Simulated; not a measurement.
# Co3S2Sn2, a composed functional: a self-consistent calculation at fixed positions

Program: an electronic-structure code (development build), plane waves with its own PAW datasets. The cell is strained, with displaced atoms. It was generated, and needn't be a real material.

## Input

Lengths are in Å, energies in eV and positions fractional. Keys for the starting density, mixing and convergence are left out.

```yaml
crystal:
  lattice:
    - [2.66786, 4.741415, -0.069762]
    - [-2.614747, 4.71075, -0.098788]
    - [0.006003, -3.230201, 4.385473]
  atoms:
    - { symbol: Co, position: [0.007785, 0.029039, 0.502729] }
    - { symbol: Co, position: [0.510108, 0.999033, 0.484182] }
    - { symbol: Co, position: [0.035942, 0.485729, 0.514386] }
    - { symbol: S, position: [0.301457, 0.344406, 0.881178] }
    - { symbol: S, position: [0.664923, 0.711524, 0.107763] }
    - { symbol: Sn, position: [0.514863, 0.443779, 0.547313] }
    - { symbol: Sn, position: [0.026937, 0.988901, 0.019094] }
kpoints:
  mp_grid: { grid: [4, 4, 4], shift: [0.0, 0.0, 0.0] }
magnetization:
  spin_polarized: false
scf:
  occupations: { method: fermi_dirac, width: 0.0787 }
  lower_state_search: "off"
hamiltonian:
  pseudopotentials: { kind: paw }
  xc: { exchange: { rpw86: 0.44, slater: 0.56 }, correlation: pbe }
basis:
  ecutwfc: 420
```

## Result

- Free energy: -28886.1697 eV per cell, -4126.5957 eV per atom (its zero depends on the PAW datasets)
- Energy extrapolated to zero smearing: -28886.1211 eV per cell
- Valence electrons: 91
- k-points at the start of the run: 36
- Spin: not polarised

Electrons near each atom are the smooth valence density's integral over a sphere (radii in Å: Co 1.39, S 1.32, Sn 1.40). The spheres may overlap, only waves up to 11 Å⁻¹ are summed, and the values aren't ionic charges.

| Atom | Electrons |
|---|---|
| Co 1 | 16.84 |
| Co 2 | 17.36 |
| Co 3 | 17.30 |
| S 4 | 5.58 |
| S 5 | 5.55 |
| Sn 6 | 12.61 |
| Sn 7 | 12.36 |

Long-wave Fourier components of the smooth valence density, as its integral over the cell times exp(-iG·r), in electrons:

| h k l | d, Å | Re | Im |
|---|---|---|---|
| 1 1 -1 | 4.491 | 16.3 | -5.23 |
| 1 0 0 | 4.353 | 10.8 | -4.20 |
| 0 0 1 | 4.327 | -37.2 | 2.12 |
| 0 1 0 | 4.289 | 11.8 | -6.21 |
| 0 1 -1 | 3.796 | -2.95 | 15.2 |
| 1 0 -1 | 3.785 | -1.25 | 1.10 |
| 1 1 0 | 3.755 | 0.10 | 1.35 |
| 1 1 -2 | 2.721 | 3.07 | 6.48 |
| 2 1 -1 | 2.719 | 6.08 | 4.74 |
| 1 2 -1 | 2.691 | 4.37 | 7.65 |
| 1 0 1 | 2.648 | 3.56 | 0.32 |
| 1 -1 0 | 2.641 | 5.99 | 2.38 |
| 0 1 1 | 2.616 | 3.97 | 1.04 |
| 2 1 -2 | 2.329 | 13.1 | -8.74 |

This state isn't known to be the ground state.
